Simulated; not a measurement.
# Li2N2Ge2O10, PBE: a self-consistent calculation at fixed positions

Program: an electronic-structure code (development build), plane waves with its own PAW datasets. The cell is a known structure type with other elements put in, then strained and with its atoms displaced. It was generated, and needn't be a real material.

## Input

Lengths are in Å, energies in eV and positions fractional. Keys for the starting density, mixing and convergence are left out.

```yaml
crystal:
  lattice:
    - [3.497875, 3.82639, -0.080206]
    - [3.622284, -3.942502, 0.078824]
    - [3.472196, 0.07105, -6.15241]
  atoms:
    - { symbol: Li, position: [0.376079, 0.708047, 0.226249] }
    - { symbol: Li, position: [0.731762, 0.321623, 0.734515] }
    - { symbol: "N", position: [0.983424, 0.957095, 0.999956] }
    - { symbol: "N", position: [0.015854, 0.026962, 0.493525] }
    - { symbol: Ge, position: [0.3857, 0.683626, 0.746136] }
    - { symbol: Ge, position: [0.65031, 0.376559, 0.275916] }
    - { symbol: O, position: [0.011339, 0.917766, 0.254944] }
    - { symbol: O, position: [0.913392, 0.079632, 0.726905] }
    - { symbol: O, position: [0.686621, 0.678264, 0.142101] }
    - { symbol: O, position: [0.282163, 0.321086, 0.362204] }
    - { symbol: O, position: [0.323087, 0.33635, 0.812029] }
    - { symbol: O, position: [0.689447, 0.711353, 0.620154] }
    - { symbol: O, position: [0.243413, 0.789793, 0.966454] }
    - { symbol: O, position: [0.225599, 0.806403, 0.533708] }
    - { symbol: O, position: [0.787124, 0.207864, 0.027229] }
    - { symbol: O, position: [0.81697, 0.245928, 0.392851] }
kpoints:
  mp_grid: { grid: [4, 4, 3], shift: [0.0, 0.5, 0.0] }
magnetization:
  spin_polarized: false
scf:
  occupations: { method: fermi_dirac, width: 0.0274 }
  lower_state_search: "off"
hamiltonian:
  pseudopotentials: { kind: paw }
  xc: pbe
basis:
  ecutwfc: 420
```

## Result

- Free energy: -15410.1922 eV per cell, -963.1370 eV per atom (its zero depends on the PAW datasets)
- Energy extrapolated to zero smearing: -15410.1746 eV per cell
- Valence electrons: 104
- k-points at the start of the run: 24
- Spin: not polarised

Electrons near each atom are the smooth valence density's integral over a sphere (radii in Å: Li 1.40, N 1.02, Ge 1.40, O 0.95). The spheres may overlap, only waves up to 11 Å⁻¹ are summed, and the values aren't ionic charges.

| Atom | Electrons |
|---|---|
| Li 1 | 4.68 |
| Li 2 | 4.00 |
| N 3 | 4.32 |
| N 4 | 4.41 |
| Ge 5 | 15.82 |
| Ge 6 | 16.44 |
| O 7 | 5.29 |
| O 8 | 5.44 |
| O 9 | 5.93 |
| O 10 | 5.64 |
| O 11 | 5.56 |
| O 12 | 5.92 |
| O 13 | 5.64 |
| O 14 | 5.54 |
| O 15 | 5.42 |
| O 16 | 5.99 |

Long-wave Fourier components of the smooth valence density, as its integral over the cell times exp(-iG·r), in electrons:

| h k l | d, Å | Re | Im |
|---|---|---|---|
| 0 0 1 | 6.148 | -4.13 | -1.75 |
| 0 1 0 | 4.960 | -1.59 | 3.32 |
| 0 1 1 | 4.824 | -13.4 | 6.81 |
| 1 0 1 | 4.792 | 15.9 | -3.22 |
| 1 0 0 | 4.731 | -2.72 | 4.16 |
| 1 -1 0 | 3.880 | 7.84 | 4.42 |
| 1 1 1 | 3.558 | 1.73 | 1.74 |
| 1 -1 1 | 3.344 | -23.6 | -1.03 |
| 0 1 -1 | 3.311 | 14.0 | -0.07 |
| 1 0 2 | 3.239 | 27.5 | -2.99 |
| 1 -1 -1 | 3.222 | 17.7 | 2.55 |
| 0 1 2 | 3.191 | 36.8 | -0.02 |
| 1 0 -1 | 3.183 | -15.2 | 4.09 |
| 1 1 0 | 3.097 | 40.4 | -7.80 |

This state isn't known to be the ground state.
